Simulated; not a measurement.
# Mn4Si4, r2SCAN +U: a self-consistent calculation at fixed positions

Program: an electronic-structure code (development build), plane waves with its own PAW datasets. The cell is a known structure type with other elements put in, at an estimated volume. It was generated, and needn't be a real material.

## Input

Lengths are in Å, energies in eV and positions fractional. Keys for the starting density, mixing and convergence are left out.

```yaml
crystal:
  lattice:
    - [5.23197363, 0.0, 0.0]
    - [0.0, 3.25058398, 0.0]
    - [0.0, 0.0, 5.81087079]
  atoms:
    - { symbol: Mn, position: [0.015, 0.25, 0.2] }
    - { symbol: Mn, position: [0.485, 0.75, 0.7] }
    - { symbol: Mn, position: [0.515, 0.25, 0.3] }
    - { symbol: Mn, position: [0.985, 0.75, 0.8] }
    - { symbol: Si, position: [0.2, 0.25, 0.57] }
    - { symbol: Si, position: [0.3, 0.75, 0.07] }
    - { symbol: Si, position: [0.7, 0.25, 0.93] }
    - { symbol: Si, position: [0.8, 0.75, 0.43] }
kpoints:
  mp_grid: { grid: [4, 6, 3], shift: [0.0, 0.5, 0.0] }
magnetization:
  spin_polarized: false
scf:
  occupations: { method: fermi_dirac }
  lower_state_search: "off"
hamiltonian:
  pseudopotentials: { kind: paw }
  xc: r2scan
  hubbard:
    projectors: all-electron-ortho-atomic
    sites: [{ species: Mn, l: d, u: 7.53, j: 0.44 }]
basis:
  ecutwfc: 500
```

## Result

- Free energy: -18145.1051 eV per cell, -2268.1381 eV per atom (its zero depends on the PAW datasets)
- Energy extrapolated to zero smearing: -18145.0663 eV per cell
- Valence electrons: 76
- k-points at the start of the run: 18
- Spin: not polarised

Electrons near each atom are the smooth valence density's integral over a sphere (radii in Å: Mn 1.40, Si 1.40). The spheres may overlap, only waves up to 11 Å⁻¹ are summed, and the values aren't ionic charges.

| Atom | Electrons |
|---|---|
| Mn 1 | 15.22 |
| Mn 2 | 15.22 |
| Mn 3 | 15.22 |
| Mn 4 | 15.22 |
| Si 5 | 3.95 |
| Si 6 | 3.95 |
| Si 7 | 3.95 |
| Si 8 | 3.95 |

Eigenvalues of the Hubbard occupation matrices (for one spin):

- Mn 1 3d: 0.12 0.22 0.83 0.87 0.93
- Mn 2 3d: 0.12 0.22 0.83 0.87 0.93
- Mn 3 3d: 0.12 0.22 0.83 0.87 0.93
- Mn 4 3d: 0.12 0.22 0.83 0.87 0.93

Long-wave Fourier components of the smooth valence density, as its integral over the cell times exp(-iG·r), in electrons:

| h k l | d, Å | Re | Im |
|---|---|---|---|
| 1 0 1 | 3.888 | 12.6 | 0.00 |
| 1 0 -1 | 3.888 | 12.6 | 0.00 |
| 0 0 2 | 2.905 | -30.9 | 0.00 |
| 0 1 1 | 2.837 | -36.8 | 0.00 |
| 0 1 -1 | 2.837 | 36.8 | 0.00 |
| 2 0 0 | 2.616 | 35.1 | 0.00 |
| 1 0 2 | 2.540 | -3.62 | 0.00 |
| 1 0 -2 | 2.540 | 3.62 | 0.00 |
| 1 1 1 | 2.494 | 0.83 | 0.00 |
| 1 1 -1 | 2.494 | 0.83 | 0.00 |
| 1 -1 1 | 2.494 | -0.83 | 0.00 |
| 1 -1 -1 | 2.494 | -0.83 | 0.00 |
| 2 0 1 | 2.385 | -5.98 | 0.00 |
| 2 0 -1 | 2.385 | 5.98 | 0.00 |

A later search on this cell and these settings reached a state 13 meV per atom lower, so the state above isn't the ground state.
